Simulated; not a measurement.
# Cm4As4, PBE +U: a self-consistent calculation at fixed positions

Program: an electronic-structure code (development build), plane waves with its own PAW datasets. The cell is strained, with displaced atoms. It was generated, and needn't be a real material.

## Input

Lengths are in Å, energies in eV and positions fractional. Keys for the starting density, mixing and convergence are left out.

```yaml
crystal:
  lattice:
    - [-2.95081, 5.901089, 2.95082]
    - [2.949562, -2.949961, 5.899225]
    - [2.950893, 2.950727, -0.000282]
  atoms:
    - { symbol: Cm, position: [0.24334, 0.367717, 0.83515] }
    - { symbol: Cm, position: [0.280455, 0.9296, 0.434892] }
    - { symbol: Cm, position: [0.747727, 0.144718, 0.654791] }
    - { symbol: Cm, position: [0.718355, 0.606289, 0.118607] }
    - { symbol: As, position: [0.975425, 0.043068, 0.998623] }
    - { symbol: As, position: [0.963027, 0.499247, 0.466728] }
    - { symbol: As, position: [0.541228, 0.747499, 0.791379] }
    - { symbol: As, position: [0.513952, 0.222588, 0.308943] }
kpoints:
  mp_grid: { grid: [3, 3, 5], shift: [0.5, 0.0, 0.0] }
magnetization:
  spin_polarized: true
scf:
  occupations: { method: gaussian, width: 0.264 }
hamiltonian:
  pseudopotentials: { kind: paw }
  xc: pbe
  hubbard:
    projectors: all-electron-ortho-atomic
    sites: [{ species: Cm, l: f, u_eff: 3.25 }]
basis:
  ecutwfc: 420
```

## Result

- Free energy: -84207.5217 eV per cell, -10525.9402 eV per atom (its zero depends on the PAW datasets)
- Energy extrapolated to zero smearing: -84207.5031 eV per cell
- Valence electrons: 132
- k-points at the start of the run: 23
- Spin: collinear
- Total spin moment of the cell: about 28.0 μB

Electrons near each atom are the smooth valence density's integral over a sphere (radii in Å: Cm 1.40, As 1.40). The spheres may overlap, only waves up to 11 Å⁻¹ are summed, and the values aren't ionic charges. The spin moments are the program's own, from other spheres that don't overlap.

| Atom | Electrons | Spin moment, μB |
|---|---|---|
| Cm 1 | 15.32 | 6.73 |
| Cm 2 | 15.41 | 6.48 |
| Cm 3 | 15.51 | 6.58 |
| Cm 4 | 15.49 | 6.43 |
| As 5 | 14.31 | -0.12 |
| As 6 | 14.22 | -0.14 |
| As 7 | 14.36 | -0.11 |
| As 8 | 14.63 | -0.08 |

Long-wave Fourier components of the smooth valence density, as its integral over the cell times exp(-iG·r), in electrons:

| h k l | d, Å | Re | Im |
|---|---|---|---|
| 0 1 0 | 7.115 | 2.59 | -11.1 |
| 1 0 0 | 6.814 | -5.55 | 10.1 |
| 1 -1 0 | 5.415 | 0.52 | 0.34 |
| 1 1 0 | 4.542 | -6.34 | -11.9 |
| 0 0 1 | 3.990 | -3.88 | 5.48 |
| 1 0 1 | 3.990 | 4.77 | 6.71 |
| 1 -1 1 | 3.558 | 2.20 | 21.4 |
| 0 1 1 | 3.558 | -2.55 | 7.10 |
| 0 2 0 | 3.557 | 4.90 | -11.9 |
| 2 0 0 | 3.407 | -0.67 | -0.46 |
| 0 1 -1 | 3.407 | -1.49 | 3.77 |
| 1 1 1 | 3.407 | 3.91 | -0.53 |
| 1 -2 0 | 3.406 | -1.68 | -5.28 |
| 2 -1 0 | 3.305 | -3.00 | 3.29 |

This state isn't known to be the ground state. An open f shell has many self-consistent states, and a run often ends in a higher one.
